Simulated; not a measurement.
# S2CrCu, r2SCANh: a self-consistent calculation at fixed positions

Program: an electronic-structure code (development build), plane waves with its own PAW datasets. The cell is strained, with displaced atoms. It was generated, and needn't be a real material.

## Input

Lengths are in Å, energies in eV and positions fractional. Keys for the starting density, mixing and convergence are left out.

```yaml
crystal:
  lattice:
    - [1.596843, 2.961891, -0.150043]
    - [-1.8103, 3.08513, -0.118678]
    - [-1.795645, 0.789995, 6.051844]
  atoms:
    - { symbol: S, position: [0.262487, 0.474551, 0.775889] }
    - { symbol: Cr, position: [0.846753, 0.270647, 0.578485], spin: 3.0 }
    - { symbol: S, position: [0.132059, 0.734638, 0.402035] }
    - { symbol: Cu, position: [0.011404, 0.990536, 0.004226], spin: 1.0 }
kpoints:
  mp_grid: { grid: [4, 4, 2], shift: [0, 0, 0] }
magnetization:
  spin_polarized: true
scf:
  occupations: { method: fermi_dirac }
hamiltonian:
  pseudopotentials: { kind: paw }
  xc: r2scanh
basis:
  ecutwfc: 500
```

## Result

The hybrid ran on the mesh above. Its free energy and density were then corrected to a 6×6×3 mesh, by adding the change that an r2SCAN run showed between the two meshes.

- Free energy: -11824.0621 eV per cell, -2956.0155 eV per atom (its zero depends on the PAW datasets)
- Valence electrons: 45
- k-points at the start of the run: 20
- Spin: collinear
- Total spin moment of the cell: about 2.8 μB

Electrons near each atom are the smooth valence density's integral over a sphere (radii in Å: S 1.32, Cr 1.40, Cu 1.40). The spheres may overlap, only waves up to 11 Å⁻¹ are summed, and the values aren't ionic charges. The spin moments are the program's own, from other spheres that don't overlap.

| Atom | Electrons | Spin moment, μB |
|---|---|---|
| S 1 | 5.81 | -0.05 |
| Cr 2 | 14.10 | 2.50 |
| S 3 | 5.78 | -0.09 |
| Cu 4 | 18.52 | 0.01 |

Long-wave Fourier components of the smooth valence density, as the integral over the cell of the density times exp(-iG·r), in electrons:

| h k l | d, Å | Re | Im |
|---|---|---|---|
| 0 0 1 | 6.061 | 3.46 | 7.38 |
| 0 0 2 | 3.031 | 18.2 | -5.27 |
| 1 1 0 | 3.012 | 23.2 | -1.90 |
| 0 1 1 | 3.002 | 21.8 | 3.50 |
| 0 1 0 | 2.920 | 10.5 | -6.24 |
| 1 0 0 | 2.809 | 20.6 | 2.36 |
| 1 0 -1 | 2.790 | 10.5 | -7.46 |
| 1 1 1 | 2.781 | 8.54 | 5.83 |
| 1 1 -1 | 2.621 | 5.35 | 2.31 |
| 0 1 2 | 2.507 | 5.94 | -3.37 |
| 0 1 -1 | 2.370 | 8.82 | 8.56 |
| 1 0 1 | 2.361 | 5.83 | -4.82 |
| 1 0 -2 | 2.327 | 8.83 | 7.09 |
| 1 1 2 | 2.221 | 10.4 | -8.20 |

This state isn't known to be the ground state. The atoms' spin moments are those before the correction to the finer mesh. A hybrid can settle in a wrong state on a partly filled d or f shell, so these values are doubtful.
